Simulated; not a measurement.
# C2, r2SCAN: a self-consistent calculation at fixed positions

Program: an electronic-structure code (development build), plane waves with its own PAW datasets. The system is an isolated atom, molecule or cluster in a periodic box.

## Input

Lengths are in Å, energies in eV and positions fractional. Keys for the starting density, mixing and convergence are left out.

```yaml
crystal:
  lattice:
    - [12.998629, 0.0, 0.0]
    - [0.0, 12.998629, 0.0]
    - [0.0, 0.0, 12.998629]
  atoms:
    - { symbol: C, position: [0.5, 0.5, 0.395158738], spin: 2.0 }
    - { symbol: C, position: [0.5, 0.5, 0.604841262] }
kpoints:
  mp_grid: { grid: [1, 1, 1], shift: [0.0, 0.0, 0.0] }
magnetization:
  spin_polarized: true
scf:
  occupations: { method: gaussian, width: 0.0241 }
hamiltonian:
  pseudopotentials: { kind: paw }
  xc: r2scan
basis:
  ecutwfc: 500
```

## Result

- Free energy: -488.5844 eV per cell, -244.2922 eV per atom (its zero depends on the PAW datasets)
- Energy extrapolated to zero smearing: -488.5844 eV per cell
- Valence electrons: 8
- k-points at the start of the run: 1 (the crystal's symmetry wasn't imposed)
- Spin: collinear
- Total spin moment of the cell: about 4.0 μB

Electrons near each atom are the smooth valence density's integral over a sphere (radii in Å: C 1.06). The spheres may overlap, only waves up to 11 Å⁻¹ are summed, and the values aren't ionic charges. The spin moments are the program's own, from other spheres that don't overlap.

| Atom | Electrons | Spin moment, μB |
|---|---|---|
| C 1 | 2.87 | 1.56 |
| C 2 | 2.89 | 1.61 |

Long-wave Fourier components of the smooth valence density, as its integral over the cell times exp(-iG·r), in electrons:

| h k l | d, Å | Re | Im |
|---|---|---|---|
| 0 0 1 | 12.999 | -6.12 | 0.05 |
| 0 1 0 | 12.999 | -7.70 | 0.00 |
| 1 0 0 | 12.999 | -7.70 | 0.00 |
| 0 1 1 | 9.191 | 5.90 | -0.04 |
| 0 1 -1 | 9.191 | 5.90 | 0.04 |
| 1 0 1 | 9.191 | 5.90 | -0.04 |
| 1 0 -1 | 9.191 | 5.90 | 0.04 |
| 1 1 0 | 9.191 | 7.45 | 0.00 |
| 1 -1 0 | 9.191 | 7.37 | 0.00 |
| 1 1 1 | 7.505 | -5.71 | 0.02 |
| 1 1 -1 | 7.505 | -5.71 | -0.02 |
| 1 -1 1 | 7.505 | -5.65 | 0.05 |
| 1 -1 -1 | 7.505 | -5.65 | -0.05 |
| 0 0 2 | 6.499 | 1.79 | -0.13 |

This state isn't known to be the ground state.
